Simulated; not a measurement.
# Bi2Cl4Cu2S2, PBE: a self-consistent calculation at fixed positions

Program: an electronic-structure code (development build), plane waves with its own PAW datasets. The cell is strained, with displaced atoms. It was generated, and needn't be a real material.

## Input

Lengths are in Å, energies in eV and positions fractional. Keys for the starting density, mixing and convergence are left out.

```yaml
crystal:
  lattice:
    - [3.848196, 0.012724, 0.018307]
    - [1.903604, -6.184168, 0.066577]
    - [-0.039654, 0.07722, -8.32728]
  atoms:
    - { symbol: Bi, position: [0.302895, 0.413111, 0.745716] }
    - { symbol: Bi, position: [0.662544, 0.613419, 0.252592] }
    - { symbol: Cl, position: [0.350869, 0.285679, 0.410921] }
    - { symbol: Cl, position: [0.622768, 0.714624, 0.969776] }
    - { symbol: Cl, position: [0.611937, 0.713546, 0.565073] }
    - { symbol: Cl, position: [0.351294, 0.312111, 0.053759] }
    - { symbol: Cu, position: [0.017372, 0.001039, 0.50532] }
    - { symbol: Cu, position: [0.999844, 0.992181, 0.007834] }
    - { symbol: S, position: [0.953081, 0.115473, 0.736641] }
    - { symbol: S, position: [0.09325, 0.873911, 0.228071] }
kpoints:
  mp_grid: { grid: [5, 3, 2], shift: [0.0, 0.5, 0.5] }
magnetization:
  spin_polarized: false
scf:
  occupations: { method: fermi_dirac }
  lower_state_search: "off"
hamiltonian:
  pseudopotentials: { kind: paw }
  xc: pbe
basis:
  ecutwfc: 420
```

## Result

- Free energy: -44169.1590 eV per cell, -4416.9159 eV per atom (its zero depends on the PAW datasets)
- Energy extrapolated to zero smearing: -44169.1577 eV per cell
- Valence electrons: 108
- k-points at the start of the run: 15
- Spin: not polarised

Electrons near each atom are the smooth valence density's integral over a sphere (radii in Å: Bi 1.40, Cl 1.28, Cu 1.40, S 1.32). The spheres may overlap, only waves up to 11 Å⁻¹ are summed, and the values aren't ionic charges.

| Atom | Electrons |
|---|---|
| Bi 1 | 12.65 |
| Bi 2 | 12.89 |
| Cl 3 | 6.21 |
| Cl 4 | 6.34 |
| Cl 5 | 6.26 |
| Cl 6 | 6.23 |
| Cu 7 | 18.69 |
| Cu 8 | 18.78 |
| S 9 | 5.56 |
| S 10 | 5.80 |

Long-wave Fourier components of the smooth valence density, as its integral over the cell times exp(-iG·r), in electrons:

| h k l | d, Å | Re | Im |
|---|---|---|---|
| 0 0 1 | 8.326 | 0.70 | -2.07 |
| 0 1 0 | 6.190 | 16.2 | 2.91 |
| 0 1 -1 | 5.012 | -12.3 | 2.31 |
| 0 1 1 | 4.924 | 11.3 | 1.29 |
| 0 0 2 | 4.163 | 18.3 | -5.09 |
| 1 0 0 | 3.682 | 17.9 | -4.67 |
| 1 1 0 | 3.668 | 24.9 | -2.44 |
| 0 1 -2 | 3.485 | 34.8 | 4.04 |
| 0 1 2 | 3.425 | 39.9 | -1.85 |
| 1 1 -1 | 3.375 | 10.5 | 3.16 |
| 1 0 -1 | 3.372 | -8.65 | -0.62 |
| 1 0 1 | 3.363 | 8.82 | 3.62 |
| 1 1 1 | 3.338 | -10.0 | 3.28 |
| 0 2 0 | 3.095 | 22.1 | 1.41 |

This state isn't known to be the ground state.
